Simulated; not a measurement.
# TlBr, r2SCAN: a self-consistent calculation at fixed positions

Program: an electronic-structure code (development build), plane waves with its own PAW datasets. The cell matches entry 9008825 of the Crystallography Open Database, at 0.969 times its volume per atom.

## Input

Lengths are in Å, energies in eV and positions fractional. Keys for the starting density, mixing and convergence are left out.

```yaml
crystal:
  lattice:
    - [3.938673, 0.0, 0.0]
    - [0.0, 3.938673, 0.0]
    - [0.0, 0.0, 3.938673]
  atoms:
    - { symbol: Tl, position: [0.0, 0.0, 0.0] }
    - { symbol: Br, position: [0.5, 0.5, 0.5] }
kpoints:
  mp_grid: { grid: [5, 5, 5], shift: [0.0, 0.0, 0.0] }
magnetization:
  spin_polarized: false
scf:
  occupations: { method: fermi_dirac }
  lower_state_search: "off"
hamiltonian:
  pseudopotentials: { kind: paw }
  xc: r2scan
basis:
  ecutwfc: 500
```

## Result

- Free energy: -14253.3761 eV per cell, -7126.6881 eV per atom (its zero depends on the PAW datasets)
- Energy extrapolated to zero smearing: -14253.3761 eV per cell
- Valence electrons: 20
- k-points at the start of the run: 10
- Spin: not polarised

Electrons near each atom are the smooth valence density's integral over a sphere (radii in Å: Tl 1.40, Br 1.40). The spheres may overlap, only waves up to 11 Å⁻¹ are summed, and the values aren't ionic charges.

| Atom | Electrons |
|---|---|
| Tl 1 | 11.13 |
| Br 2 | 6.07 |

Long-wave Fourier components of the smooth valence density, as its integral over the cell times exp(-iG·r), in electrons:

| h k l | d, Å | Re | Im |
|---|---|---|---|
| 0 0 1 | 3.939 | 4.44 | 0.00 |
| 0 1 0 | 3.939 | 4.44 | 0.00 |
| 1 0 0 | 3.939 | 4.44 | 0.00 |
| 0 1 1 | 2.785 | 8.86 | 0.00 |
| 0 1 -1 | 2.785 | 8.86 | 0.00 |
| 1 0 1 | 2.785 | 8.86 | 0.00 |
| 1 0 -1 | 2.785 | 8.86 | 0.00 |
| 1 1 0 | 2.785 | 8.86 | 0.00 |
| 1 -1 0 | 2.785 | 8.86 | 0.00 |
| 1 1 1 | 2.274 | 3.54 | 0.00 |
| 1 1 -1 | 2.274 | 3.54 | 0.00 |
| 1 -1 1 | 2.274 | 3.54 | 0.00 |
| 1 -1 -1 | 2.274 | 3.54 | 0.00 |
| 0 0 2 | 1.969 | 4.41 | 0.00 |

This state isn't known to be the ground state.
